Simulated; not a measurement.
# RuSi15C16, PBE: a self-consistent calculation at fixed positions

Program: an electronic-structure code (development build), plane waves with its own PAW datasets. The cell is a crystal's, with a point defect. It was generated, and needn't be a real material.

## Input

Lengths are in Å, energies in eV and positions fractional. Keys for the starting density, mixing and convergence are left out.

```yaml
crystal:
  lattice:
    - [-4.3213031, 4.3213031, 4.3213031]
    - [4.3213031, -4.3213031, 4.3213031]
    - [4.3213031, 4.3213031, -4.3213031]
  atoms:
    - { symbol: Ru, position: [0.0, 0.0, 0.0], spin: 5.0 }
    - { symbol: Si, position: [0.0, 0.25, 0.75] }
    - { symbol: Si, position: [0.0, 0.5, 0.5] }
    - { symbol: Si, position: [0.0, 0.75, 0.25] }
    - { symbol: Si, position: [0.25, 0.0, 0.75] }
    - { symbol: Si, position: [0.25, 0.25, 0.5] }
    - { symbol: Si, position: [0.25, 0.5, 0.25] }
    - { symbol: Si, position: [0.25, 0.75, 0.0] }
    - { symbol: Si, position: [0.5, 0.0, 0.5] }
    - { symbol: Si, position: [0.5, 0.25, 0.25] }
    - { symbol: Si, position: [0.5, 0.5, 0.0] }
    - { symbol: Si, position: [0.5, 0.75, 0.75] }
    - { symbol: Si, position: [0.75, 0.0, 0.25] }
    - { symbol: Si, position: [0.75, 0.25, 0.0] }
    - { symbol: Si, position: [0.75, 0.5, 0.75] }
    - { symbol: Si, position: [0.75, 0.75, 0.5] }
    - { symbol: C, position: [0.262745298, 0.262745298, 0.262745298] }
    - { symbol: C, position: [0.25, 0.5, 0.0] }
    - { symbol: C, position: [0.25, 0.75, 0.75] }
    - { symbol: C, position: [0.25, 0.0, 0.5] }
    - { symbol: C, position: [0.5, 0.25, 0.0] }
    - { symbol: C, position: [0.5, 0.5, 0.75] }
    - { symbol: C, position: [0.5, 0.75, 0.5] }
    - { symbol: C, position: [0.5, 0.0, 0.25] }
    - { symbol: C, position: [0.75, 0.25, 0.75] }
    - { symbol: C, position: [0.75, 0.5, 0.5] }
    - { symbol: C, position: [0.75, 0.75, 0.25] }
    - { symbol: C, position: [0.737254702, 0.0, 0.0] }
    - { symbol: C, position: [0.0, 0.25, 0.5] }
    - { symbol: C, position: [0.0, 0.5, 0.25] }
    - { symbol: C, position: [0.0, 0.737254702, 0.0] }
    - { symbol: C, position: [0.0, 0.0, 0.737254702] }
kpoints:
  mp_grid: { grid: [3, 3, 3], shift: [0.5, 0.5, 0.5] }
magnetization:
  spin_polarized: true
scf:
  occupations: { method: fermi_dirac }
hamiltonian:
  pseudopotentials: { kind: paw }
  xc: pbe
basis:
  ecutwfc: 420
total_charge: -1
```

## Result

- Free energy: -19420.9836 eV per cell, -606.9057 eV per atom (its zero depends on the PAW datasets)
- Energy extrapolated to zero smearing: -19420.9188 eV per cell
- Valence electrons: 141
- k-points at the start of the run: 4
- Spin: collinear, with every site's spin moment under 0.01 μB

Electrons near each atom are the smooth valence density's integral over a sphere (radii in Å: Ru 1.40, Si 1.40, C 1.06). The spheres may overlap, only waves up to 11 Å⁻¹ are summed, and the values aren't ionic charges.

| Atom | Electrons |
|---|---|
| Ru 1 | 15.98 |
| Si 2 | 4.72 |
| Si 3 | 4.67 |
| Si 4 | 4.72 |
| Si 5 | 4.72 |
| Si 6 | 4.72 |
| Si 7 | 4.72 |
| Si 8 | 4.72 |
| Si 9 | 4.67 |
| Si 10 | 4.72 |
| Si 11 | 4.67 |
| Si 12 | 4.72 |
| Si 13 | 4.72 |
| Si 14 | 4.72 |
| Si 15 | 4.72 |
| Si 16 | 4.72 |
| C 17 | 4.35 |
| C 18 | 4.32 |
| C 19 | 4.32 |
| C 20 | 4.32 |
| C 21 | 4.32 |
| C 22 | 4.32 |
| C 23 | 4.32 |
| C 24 | 4.32 |
| C 25 | 4.32 |
| C 26 | 4.32 |
| C 27 | 4.32 |
| C 28 | 4.35 |
| C 29 | 4.32 |
| C 30 | 4.32 |
| C 31 | 4.35 |
| C 32 | 4.35 |

Long-wave Fourier components of the smooth valence density, as its integral over the cell times exp(-iG·r), in electrons:

| h k l | d, Å | Re | Im |
|---|---|---|---|
| 0 0 1 | 6.111 | 10.5 | 0.00 |
| 0 1 0 | 6.111 | 10.5 | 0.00 |
| 0 1 -1 | 6.111 | 10.5 | 0.00 |
| 1 0 0 | 6.111 | 10.5 | 0.00 |
| 1 0 -1 | 6.111 | 10.5 | 0.00 |
| 1 -1 0 | 6.111 | 10.5 | 0.00 |
| 1 1 -1 | 4.321 | 9.17 | 0.00 |
| 1 -1 1 | 4.321 | 9.17 | 0.00 |
| 1 -1 -1 | 4.321 | 9.17 | 0.00 |
| 0 1 1 | 3.528 | 9.01 | 0.45 |
| 0 1 -2 | 3.528 | 9.01 | 0.45 |
| 0 2 -1 | 3.528 | 9.01 | -0.45 |
| 1 0 1 | 3.528 | 9.01 | 0.45 |
| 1 0 -2 | 3.528 | 9.01 | 0.45 |

This state isn't known to be the ground state.
